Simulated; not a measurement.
# Rb2Lu2O4, r2SCAN: a self-consistent calculation at fixed positions

Program: an electronic-structure code (development build), plane waves with its own PAW datasets. The cell is a slab in vacuum. It was generated, and needn't be a real material.

## Input

Lengths are in Å, energies in eV and positions fractional. Keys for the starting density, mixing and convergence are left out.

```yaml
crystal:
  lattice:
    - [6.842283, 0.0, 0.0]
    - [0.878528, 3.392291, 0.0]
    - [0.0, 0.0, 21.79199116]
  atoms:
    - { symbol: Rb, position: [0.985441, 0.851074, 0.40097249] }
    - { symbol: Rb, position: [0.882372, 0.405354, 0.54803817] }
    - { symbol: Lu, position: [0.461647, 0.099952, 0.46706699] }
    - { symbol: Lu, position: [0.359203, 0.64348, 0.60994845] }
    - { symbol: O, position: [0.627303, 0.509666, 0.42790088] }
    - { symbol: O, position: [0.565336, 0.068837, 0.57462076] }
    - { symbol: O, position: [0.281131, 0.162943, 0.39005155] }
    - { symbol: O, position: [0.246911, 0.714464, 0.51609351] }
kpoints:
  mp_grid: { grid: [3, 5, 1], shift: [0.5, 0.5, 0.0] }
magnetization:
  spin_polarized: false
scf:
  occupations: { method: fermi_dirac }
  lower_state_search: "off"
hamiltonian:
  pseudopotentials: { kind: paw }
  xc: r2scan
efield:
  axis: 3
  dipole_correction: true
basis:
  ecutwfc: 500
```

## Result

- Free energy: -38322.8091 eV per cell, -4790.3511 eV per atom (its zero depends on the PAW datasets)
- Energy extrapolated to zero smearing: -38322.7000 eV per cell
- Valence electrons: 92
- k-points at the start of the run: 8
- Spin: not polarised

Electrons near each atom are the smooth valence density's integral over a sphere (radii in Å: Rb 1.40, Lu 1.40, O 0.95). The spheres may overlap, only waves up to 11 Å⁻¹ are summed, and the values aren't ionic charges.

| Atom | Electrons |
|---|---|
| Rb 1 | 7.50 |
| Rb 2 | 7.50 |
| Lu 3 | 23.04 |
| Lu 4 | 22.82 |
| O 5 | 5.58 |
| O 6 | 5.62 |
| O 7 | 5.52 |
| O 8 | 5.62 |

Long-wave Fourier components of the smooth valence density, as the integral over the cell of the density times exp(-iG·r), in electrons:

| h k l | d, Å | Re | Im |
|---|---|---|---|
| 0 0 1 | 21.792 | -80.2 | 4.93 |
| 0 0 2 | 10.896 | 50.2 | -6.05 |
| 0 0 3 | 7.264 | -15.1 | 2.00 |
| 1 0 0 | 6.624 | -34.0 | -22.3 |
| 1 0 1 | 6.338 | 37.0 | 10.9 |
| 1 0 -1 | 6.338 | 23.9 | 24.7 |
| 1 0 2 | 5.660 | -30.8 | 1.88 |
| 1 0 -2 | 5.660 | -11.9 | -15.2 |
| 0 0 4 | 5.448 | -11.5 | 5.68 |
| 1 0 3 | 4.894 | 17.3 | -7.27 |
| 1 0 -3 | 4.894 | 3.06 | -2.19 |
| 0 0 5 | 4.358 | 22.2 | -13.8 |
| 1 0 4 | 4.208 | -1.84 | 1.06 |
| 1 0 -4 | 4.208 | -0.20 | 19.7 |

This state isn't known to be the ground state.
